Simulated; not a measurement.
# O2Al2Sr3, a composed functional: a self-consistent calculation at fixed positions

Program: an electronic-structure code (development build), plane waves with its own PAW datasets. The cell is a known structure type with other elements put in, at an estimated volume. It was generated, and needn't be a real material.

## Input

Lengths are in Å, energies in eV and positions fractional. Keys for the starting density, mixing and convergence are left out.

```yaml
crystal:
  lattice:
    - [0.0, 0.0, 4.703884]
    - [3.967836, 0.0, 0.0]
    - [1.983918, 9.257146, -2.351942]
  atoms:
    - { symbol: O, position: [0.361, 0.639, 0.722] }
    - { symbol: O, position: [0.639, 0.361, 0.278] }
    - { symbol: Al, position: [0.434, 0.066, 0.868] }
    - { symbol: Al, position: [0.566, 0.934, 0.132] }
    - { symbol: Sr, position: [0.0, 0.5, 0.0] }
    - { symbol: Sr, position: [0.185, 0.815, 0.37] }
    - { symbol: Sr, position: [0.815, 0.185, 0.63] }
kpoints:
  mp_grid: { grid: [3, 3, 1], shift: [0, 0, 0] }
magnetization:
  spin_polarized: false
scf:
  occupations: { method: fermi_dirac }
hamiltonian:
  pseudopotentials: { kind: paw }
  xc: { exchange: pbe, correlation: pbe, exx: { coeff: 0.128 } }
basis:
  ecutwfc: 420
```

## Result

The hybrid ran on the mesh above. Its free energy and density were then corrected to a 4×5×2 mesh, by adding the change that a PBE run showed between the two meshes.

- Free energy: -12845.5411 eV per cell, -1835.0773 eV per atom (its zero depends on the PAW datasets)
- Valence electrons: 48
- k-points at the start of the run: 5
- Spin: not polarised

Electrons near each atom are the smooth valence density's integral over a sphere (radii in Å: O 0.95, Al 1.40, Sr 1.40). The spheres may overlap, only waves up to 11 Å⁻¹ are summed, and the values aren't ionic charges.

| Atom | Electrons |
|---|---|
| O 1 | 5.43 |
| O 2 | 5.43 |
| Al 3 | 1.97 |
| Al 4 | 1.97 |
| Sr 5 | 8.08 |
| Sr 6 | 7.98 |
| Sr 7 | 7.98 |

Long-wave Fourier components of the smooth valence density, as its integral over the cell times exp(-iG·r), in electrons:

| h k l | d, Å | Re | Im |
|---|---|---|---|
| 0 0 1 | 9.257 | -1.76 | 0.00 |
| 0 0 2 | 4.629 | -4.35 | 0.00 |
| 1 0 0 | 4.559 | 2.46 | 0.00 |
| 1 0 -1 | 4.559 | 2.46 | 0.00 |
| 0 1 0 | 3.880 | -5.60 | 0.00 |
| 0 1 1 | 3.880 | -5.58 | 0.00 |
| 1 0 1 | 3.741 | 3.28 | 0.00 |
| 1 0 -2 | 3.741 | 3.26 | 0.00 |
| 0 1 2 | 3.337 | -5.91 | 0.00 |
| 0 1 -1 | 3.337 | -5.85 | 0.00 |
| 0 0 3 | 3.086 | 16.0 | 0.00 |
| 1 1 0 | 3.033 | 13.0 | 0.00 |
| 1 -1 -1 | 3.033 | 13.0 | 0.00 |
| 1 0 2 | 2.909 | 15.5 | 0.00 |

This state isn't known to be the ground state.
